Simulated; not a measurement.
# Pd2Bi4, a composed functional: a self-consistent calculation at fixed positions

Program: an electronic-structure code (development build), plane waves with its own PAW datasets. The cell is a known structure type with other elements put in, then strained and with its atoms displaced. It was generated, and needn't be a real material.

## Input

Lengths are in Å, energies in eV and positions fractional. Keys for the starting density, mixing and convergence are left out.

```yaml
crystal:
  lattice:
    - [-0.015933, -0.039798, 5.584509]
    - [3.523149, -3.589982, 2.807724]
    - [3.597979, 3.64888, -2.828381]
  atoms:
    - { symbol: Pd, position: [0.219785, 0.022016, 0.995895] }
    - { symbol: Pd, position: [0.730328, 0.979156, 0.011848] }
    - { symbol: Bi, position: [0.620326, 0.523625, 0.835107] }
    - { symbol: Bi, position: [0.121453, 0.222624, 0.491132] }
    - { symbol: Bi, position: [0.318616, 0.502294, 0.144443] }
    - { symbol: Bi, position: [0.822076, 0.836101, 0.574421] }
kpoints:
  mp_grid: { grid: [4, 4, 4], shift: [0.5, 0.5, 0.0] }
magnetization:
  spin_polarized: false
scf:
  occupations: { method: fermi_dirac }
  lower_state_search: "off"
hamiltonian:
  pseudopotentials: { kind: paw }
  xc: { exchange: { rpw86: 0.27, b88: 0.73 }, correlation: lyp }
basis:
  ecutwfc: 420
```

## Result

- Free energy: -63734.7518 eV per cell, -10622.4586 eV per atom (its zero depends on the PAW datasets)
- Energy extrapolated to zero smearing: -63734.7097 eV per cell
- Valence electrons: 96
- k-points at the start of the run: 32
- Spin: not polarised

Electrons near each atom are the smooth valence density's integral over a sphere (radii in Å: Pd 1.40, Bi 1.40). The spheres may overlap, only waves up to 11 Å⁻¹ are summed, and the values aren't ionic charges.

| Atom | Electrons |
|---|---|
| Pd 1 | 17.35 |
| Pd 2 | 17.38 |
| Bi 3 | 12.88 |
| Bi 4 | 12.82 |
| Bi 5 | 12.88 |
| Bi 6 | 12.90 |

Long-wave Fourier components of the smooth valence density, as its integral over the cell times exp(-iG·r), in electrons:

| h k l | d, Å | Re | Im |
|---|---|---|---|
| 0 0 1 | 5.104 | 21.8 | 4.70 |
| 0 1 0 | 5.021 | 15.2 | 0.29 |
| 1 1 -1 | 4.443 | 2.78 | 2.01 |
| 1 0 -1 | 4.406 | -0.38 | -2.06 |
| 1 1 0 | 4.382 | -3.49 | 0.88 |
| 1 0 0 | 4.382 | 1.11 | 0.00 |
| 0 1 -1 | 3.599 | 14.8 | 1.87 |
| 0 1 1 | 3.560 | 4.85 | 3.56 |
| 1 1 -2 | 2.817 | -30.9 | -5.80 |
| 1 0 -2 | 2.798 | 14.0 | 1.48 |
| 2 1 -1 | 2.792 | 6.37 | 1.40 |
| 1 2 -1 | 2.783 | 13.4 | -1.12 |
| 1 0 1 | 2.780 | -23.4 | -3.10 |
| 1 1 1 | 2.771 | 17.6 | 1.38 |

This state isn't known to be the ground state.
